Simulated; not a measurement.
# Sr4Zn4As6, PBE: a self-consistent calculation at fixed positions

Program: an electronic-structure code (development build), plane waves with its own PAW datasets. The cell matches entry 4328428 of the Crystallography Open Database, at 0.990 times its volume per atom.

## Input

Lengths are in Å, energies in eV and positions fractional. Keys for the starting density, mixing and convergence are left out.

```yaml
crystal:
  lattice:
    - [0.0, 4.26088, 0.0]
    - [8.07847, -2.13044, 0.0]
    - [-1.02985, 2.13044, -9.605716]
  atoms:
    - { symbol: Sr, position: [0.26694, 0.86979, 0.33591] }
    - { symbol: Sr, position: [0.73306, 0.13021, 0.66409] }
    - { symbol: Sr, position: [0.39248, 0.73675, 0.95179] }
    - { symbol: Sr, position: [0.60752, 0.26325, 0.04821] }
    - { symbol: Zn, position: [0.03802, 0.76172, 0.68568] }
    - { symbol: Zn, position: [0.96198, 0.23828, 0.31432] }
    - { symbol: Zn, position: [0.4113, 0.4737, 0.6511] }
    - { symbol: Zn, position: [0.5887, 0.5263, 0.3489] }
    - { symbol: As, position: [0.07517, 0.02567, 0.87533] }
    - { symbol: As, position: [0.92483, 0.97433, 0.12467] }
    - { symbol: As, position: [0.15194, 0.50662, 0.20274] }
    - { symbol: As, position: [0.84806, 0.49338, 0.79726] }
    - { symbol: As, position: [0.3892, 0.23654, 0.45814] }
    - { symbol: As, position: [0.6108, 0.76346, 0.54186] }
kpoints:
  mp_grid: { grid: [5, 3, 2], shift: [0.0, 0.0, 0.5] }
magnetization:
  spin_polarized: false
scf:
  occupations: { method: fermi_dirac }
  lower_state_search: "off"
hamiltonian:
  pseudopotentials: { kind: paw }
  xc: pbe
basis:
  ecutwfc: 420
```

## Result

- Free energy: -56600.8164 eV per cell, -4042.9155 eV per atom (its zero depends on the PAW datasets)
- Energy extrapolated to zero smearing: -56600.8006 eV per cell
- Valence electrons: 178
- k-points at the start of the run: 15
- Spin: not polarised

Electrons near each atom are the smooth valence density's integral over a sphere (radii in Å: Sr 1.40, Zn 1.40, As 1.40). The spheres may overlap, only waves up to 11 Å⁻¹ are summed, and the values aren't ionic charges.

| Atom | Electrons |
|---|---|
| Sr 1 | 8.11 |
| Sr 2 | 8.11 |
| Sr 3 | 8.06 |
| Sr 4 | 8.06 |
| Zn 5 | 11.31 |
| Zn 6 | 11.31 |
| Zn 7 | 11.29 |
| Zn 8 | 11.29 |
| As 9 | 14.13 |
| As 10 | 14.13 |
| As 11 | 14.22 |
| As 12 | 14.22 |
| As 13 | 14.24 |
| As 14 | 14.24 |

Long-wave Fourier components of the smooth valence density, as its integral over the cell times exp(-iG·r), in electrons:

| h k l | d, Å | Re | Im |
|---|---|---|---|
| 0 0 1 | 9.606 | -13.4 | 0.00 |
| 0 1 0 | 8.032 | -8.16 | 0.00 |
| 0 1 -1 | 6.513 | 28.5 | 0.00 |
| 0 1 1 | 5.862 | -0.79 | 0.00 |
| 0 0 2 | 4.803 | -14.9 | 0.00 |
| 0 1 -2 | 4.330 | 10.2 | 0.00 |
| 1 0 0 | 4.050 | 8.07 | 0.00 |
| 1 -1 1 | 4.050 | 8.07 | 0.00 |
| 0 2 0 | 4.016 | 9.05 | 0.00 |
| 1 0 1 | 4.005 | 19.5 | 0.00 |
| 1 -1 0 | 4.005 | 19.5 | 0.00 |
| 0 1 2 | 3.941 | 33.9 | 0.00 |
| 0 2 -1 | 3.854 | 25.3 | 0.00 |
| 0 2 1 | 3.572 | 34.9 | 0.00 |

This state isn't known to be the ground state.
